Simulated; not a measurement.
# Se2TlLu, PBE with spin-orbit coupling: a self-consistent calculation at fixed positions

Program: an electronic-structure code (development build), plane waves with its own PAW datasets. The cell is a known structure type with other elements put in, then strained and with its atoms displaced. It was generated, and needn't be a real material.

## Input

Lengths are in Å, energies in eV and positions fractional. Keys for the starting density, mixing and convergence are left out.

```yaml
crystal:
  lattice:
    - [0.002806, 3.759438, 3.719786]
    - [3.726224, -0.009914, 3.732506]
    - [3.66286, 3.708794, 0.05345]
  atoms:
    - { symbol: Se, position: [0.162795, 0.19895, 0.349042] }
    - { symbol: Se, position: [0.737226, 0.806014, 0.776582] }
    - { symbol: Tl, position: [0.987416, 0.961761, 0.006928] }
    - { symbol: Lu, position: [0.599789, 0.472237, 0.463068] }
kpoints:
  mp_grid: { grid: [4, 4, 4], shift: [0.0, 0.0, 0.5] }
magnetization:
  noncollinear: true
  spin_orbit: true
scf:
  occupations: { method: fermi_dirac }
hamiltonian:
  pseudopotentials: { kind: paw_fr }
  xc: pbe
basis:
  ecutwfc: 420
```

## Result

- Free energy: -37170.2897 eV per cell, -9292.5724 eV per atom (its zero depends on the PAW datasets)
- Energy extrapolated to zero smearing: -37170.2840 eV per cell
- Valence electrons: 70
- k-points at the start of the run: 32
- Spin: spinor wavefunctions, with every site's spin moment under 0.01 μB

Electrons near each atom are the smooth valence density's integral over a sphere (radii in Å: Se 1.40, Tl 1.40, Lu 1.40). The spheres may overlap, only waves up to 11 Å⁻¹ are summed, and the values aren't ionic charges.

| Atom | Electrons |
|---|---|
| Se 1 | 15.16 |
| Se 2 | 15.03 |
| Tl 3 | 11.33 |
| Lu 4 | 22.80 |

Long-wave Fourier components of the smooth valence density, as its integral over the cell times exp(-iG·r), in electrons:

| h k l | d, Å | Re | Im |
|---|---|---|---|
| 0 1 0 | 4.317 | -2.15 | -1.44 |
| 1 1 1 | 4.302 | -19.5 | 7.77 |
| 1 0 0 | 4.297 | -1.21 | 14.5 |
| 0 0 1 | 4.220 | -15.7 | -2.86 |
| 1 0 1 | 3.739 | 1.32 | -5.13 |
| 1 1 0 | 3.699 | 5.19 | -11.9 |
| 0 1 1 | 3.692 | 3.24 | 19.0 |
| 1 -1 0 | 2.649 | 35.6 | -5.86 |
| 2 1 1 | 2.644 | 32.4 | -6.24 |
| 1 2 1 | 2.637 | 36.4 | 0.47 |
| 0 1 -1 | 2.615 | 36.8 | 6.97 |
| 1 1 2 | 2.606 | 38.8 | -7.77 |
| 1 0 -1 | 2.590 | 29.2 | 0.31 |
| 2 0 1 | 2.263 | -6.65 | 11.6 |

This state isn't known to be the ground state.
